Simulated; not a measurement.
# Cd4Ho2, PBE: a self-consistent calculation at fixed positions

Program: an electronic-structure code (development build), plane waves with its own PAW datasets. The cell is a known structure type with other elements put in, at an estimated volume. It was generated, and needn't be a real material.

## Input

Lengths are in Å, energies in eV and positions fractional. Keys for the starting density, mixing and convergence are left out.

```yaml
crystal:
  lattice:
    - [2.3412487, 4.0551615, 0.0]
    - [-2.34124771, 4.0551615, 3.67550743]
    - [4.68249642, 0.0, 3.67550743]
  atoms:
    - { symbol: Cd, position: [0.25, 0.4167, 0.0833], spin: 0.0 }
    - { symbol: Cd, position: [0.75, 0.9167, 0.5833], spin: 0.0 }
    - { symbol: Cd, position: [0.24995, 0.08335, 0.41665], spin: 0.0 }
    - { symbol: Cd, position: [0.74995, 0.58335, 0.91665], spin: 0.0 }
    - { symbol: Ho, position: [0.0, 0.0, 0.0], spin: 4.0 }
    - { symbol: Ho, position: [0.5, 0.5, 0.5], spin: 4.0 }
kpoints:
  mp_grid: { grid: [5, 4, 4], shift: [0.5, 0.5, 0.5] }
magnetization:
  spin_polarized: true
scf:
  occupations: { method: fermi_dirac }
hamiltonian:
  pseudopotentials: { kind: paw }
  xc: pbe
basis:
  ecutwfc: 420
```

## Result

- Free energy: -55658.1032 eV per cell, -9276.3505 eV per atom (its zero depends on the PAW datasets)
- Energy extrapolated to zero smearing: -55657.9612 eV per cell
- Valence electrons: 122
- k-points at the start of the run: 40
- Spin: collinear
- Total spin moment of the cell: about 7.2 μB

Electrons near each atom are the smooth valence density's integral over a sphere (radii in Å: Cd 1.40, Ho 1.40). The spheres may overlap, only waves up to 11 Å⁻¹ are summed, and the values aren't ionic charges. The spin moments are the program's own, from other spheres that don't overlap.

| Atom | Electrons | Spin moment, μB |
|---|---|---|
| Cd 1 | 18.96 | 0.00 |
| Cd 2 | 18.96 | 0.00 |
| Cd 3 | 18.96 | 0.00 |
| Cd 4 | 18.96 | 0.00 |
| Ho 5 | 18.85 | 3.53 |
| Ho 6 | 18.85 | 3.53 |

Long-wave Fourier components of the smooth valence density, as its integral over the cell times exp(-iG·r), in electrons:

| h k l | d, Å | Re | Im |
|---|---|---|---|
| 1 1 0 | 4.055 | 0.28 | 0.00 |
| 1 0 1 | 4.055 | 0.26 | -0.01 |
| 0 1 -1 | 4.055 | 0.25 | 0.01 |
| 0 1 1 | 3.675 | -30.3 | 0.00 |
| 1 2 1 | 2.723 | 50.2 | 0.00 |
| 1 0 -1 | 2.723 | 50.2 | 0.00 |
| 1 1 2 | 2.723 | 50.2 | 0.01 |
| 1 -1 0 | 2.723 | 50.2 | 0.01 |
| 0 2 0 | 2.723 | 50.2 | -0.01 |
| 0 0 2 | 2.723 | 50.2 | 0.01 |
| 2 1 1 | 2.341 | 65.8 | 0.01 |
| 1 2 -1 | 2.341 | 65.8 | -0.01 |
| 1 -1 2 | 2.341 | 65.8 | 0.03 |
| 2 2 0 | 2.028 | 0.50 | 0.00 |

This state isn't known to be the ground state. An open f shell has many self-consistent states, and a run often ends in a higher one.
